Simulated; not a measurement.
# Te4Pd4, PBE: a self-consistent calculation at fixed positions

Program: an electronic-structure code (development build), plane waves with its own PAW datasets. The cell is strained, with displaced atoms. It was generated, and needn't be a real material.

## Input

Lengths are in Å, energies in eV and positions fractional. Keys for the starting density, mixing and convergence are left out.

```yaml
crystal:
  lattice:
    - [6.064308, 3.500931, -0.002075]
    - [-2.020816, 3.499858, 0.000711]
    - [-0.001912, 2.3e-05, 5.548116]
  atoms:
    - { symbol: Te, position: [0.169012, 0.488004, 0.256432] }
    - { symbol: Te, position: [0.702183, 0.928228, 0.214318] }
    - { symbol: Te, position: [0.321337, 0.947018, 0.717641] }
    - { symbol: Te, position: [0.832979, 0.504822, 0.715273] }
    - { symbol: Pd, position: [0.014539, 0.979564, 0.035219] }
    - { symbol: Pd, position: [0.501379, 0.459578, 0.978438] }
    - { symbol: Pd, position: [0.976516, 0.015956, 0.517204] }
    - { symbol: Pd, position: [0.521026, 0.427796, 0.502639] }
kpoints:
  mp_grid: { grid: [3, 5, 3], shift: [0.5, 0.5, 0.0] }
magnetization:
  spin_polarized: false
scf:
  occupations: { method: fermi_dirac }
hamiltonian:
  pseudopotentials: { kind: paw }
  xc: pbe
basis:
  ecutwfc: 420
```

## Result

- Free energy: -55811.9879 eV per cell, -6976.4985 eV per atom (its zero depends on the PAW datasets)
- Energy extrapolated to zero smearing: -55811.9165 eV per cell
- Valence electrons: 136
- k-points at the start of the run: 23
- Spin: not polarised

Electrons near each atom are the smooth valence density's integral over a sphere (radii in Å: Te 1.40, Pd 1.40). The spheres may overlap, only waves up to 11 Å⁻¹ are summed, and the values aren't ionic charges.

| Atom | Electrons |
|---|---|
| Te 1 | 14.21 |
| Te 2 | 14.29 |
| Te 3 | 14.18 |
| Te 4 | 14.33 |
| Pd 5 | 17.65 |
| Pd 6 | 17.43 |
| Pd 7 | 17.73 |
| Pd 8 | 17.52 |

Long-wave Fourier components of the smooth valence density, as its integral over the cell times exp(-iG·r), in electrons:

| h k l | d, Å | Re | Im |
|---|---|---|---|
| 1 0 0 | 7.002 | 3.50 | 3.91 |
| 0 0 1 | 5.548 | -3.56 | 0.39 |
| 1 0 -1 | 4.350 | -1.99 | 3.18 |
| 1 0 1 | 4.347 | -0.86 | -7.74 |
| 0 1 0 | 4.041 | -0.07 | -0.99 |
| 2 0 0 | 3.501 | 24.5 | 0.22 |
| 1 -1 0 | 3.500 | 33.3 | -6.96 |
| 1 1 0 | 3.500 | 31.1 | 5.39 |
| 0 1 1 | 3.267 | 2.64 | 2.90 |
| 0 1 -1 | 3.266 | 0.64 | 7.94 |
| 2 0 -1 | 2.962 | 29.7 | -9.10 |
| 1 -1 -1 | 2.961 | -27.3 | 10.6 |
| 1 1 1 | 2.960 | 30.5 | 9.62 |
| 1 1 -1 | 2.960 | -30.5 | -2.14 |

This state isn't known to be the ground state.
